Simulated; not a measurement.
# S4Nb2Na2, PBE: a self-consistent calculation at fixed positions

Program: an electronic-structure code (development build), plane waves with its own PAW datasets. The cell is strained, with displaced atoms. It was generated, and needn't be a real material.

## Input

Lengths are in Å, energies in eV and positions fractional. Keys for the starting density, mixing and convergence are left out.

```yaml
crystal:
  lattice:
    - [1.649912, 2.894732, 0.007396]
    - [-1.649927, 2.894741, 0.001936]
    - [0.023553, 0.023244, 14.388931]
  atoms:
    - { symbol: S, position: [0.379125, 0.293612, 0.139562] }
    - { symbol: S, position: [0.577185, 0.686843, 0.626017] }
    - { symbol: S, position: [0.270692, 0.393651, 0.363706] }
    - { symbol: S, position: [0.719506, 0.619405, 0.87218] }
    - { symbol: Nb, position: [0.05039, 0.015353, 0.260085], spin: 1, spin_axis: [-0.57288, -0.70075, 0.42517] }
    - { symbol: Nb, position: [0.018007, 0.00168, 0.752591], spin: 1, spin_axis: [-0.63716, -0.73359, 0.23637] }
    - { symbol: Na, position: [0.923862, 0.950634, 0.005085] }
    - { symbol: Na, position: [0.938951, 0.023805, 0.489121] }
kpoints:
  mp_grid: { grid: [6, 6, 2], shift: [0.0, 0.0, 0.0] }
magnetization:
  noncollinear: true
  spin_orbit: false
scf:
  occupations: { method: fermi_dirac }
hamiltonian:
  pseudopotentials: { kind: paw }
  xc: pbe
basis:
  ecutwfc: 420
```

## Result

- Free energy: -15693.6231 eV per cell, -1961.7029 eV per atom (its zero depends on the PAW datasets)
- Energy extrapolated to zero smearing: -15693.6171 eV per cell
- Valence electrons: 68
- k-points at the start of the run: 40
- Spin: spinor wavefunctions, with every site's spin moment under 0.01 μB

Electrons near each atom are the smooth valence density's integral over a sphere (radii in Å: S 1.32, Nb 1.40, Na 1.40). The spheres may overlap, only waves up to 11 Å⁻¹ are summed, and the values aren't ionic charges.

| Atom | Electrons |
|---|---|
| S 1 | 5.46 |
| S 2 | 5.42 |
| S 3 | 5.71 |
| S 4 | 5.47 |
| Nb 5 | 11.54 |
| Nb 6 | 11.26 |
| Na 7 | 8.51 |
| Na 8 | 8.51 |

Long-wave Fourier components of the smooth valence density, as the integral over the cell of the density times exp(-iG·r), in electrons:

| h k l | d, Å | Re | Im |
|---|---|---|---|
| 0 0 1 | 14.389 | -0.71 | -1.39 |
| 0 0 2 | 7.194 | -8.10 | 2.42 |
| 0 0 3 | 4.796 | 1.23 | -0.97 |
| 0 0 4 | 3.597 | 16.2 | -1.43 |
| 1 1 0 | 2.895 | 19.4 | 2.61 |
| 0 0 5 | 2.878 | -0.88 | -2.04 |
| 0 1 0 | 2.867 | 20.2 | 0.35 |
| 1 0 0 | 2.867 | 19.6 | 2.14 |
| 1 1 1 | 2.840 | 2.13 | 4.16 |
| 1 1 -1 | 2.836 | -7.42 | 2.88 |
| 1 0 1 | 2.814 | -6.64 | 1.41 |
| 0 1 -1 | 2.812 | 5.74 | 2.74 |
| 0 1 1 | 2.811 | -6.28 | 1.46 |
| 1 0 -1 | 2.809 | 6.10 | 2.70 |

This state isn't known to be the ground state.
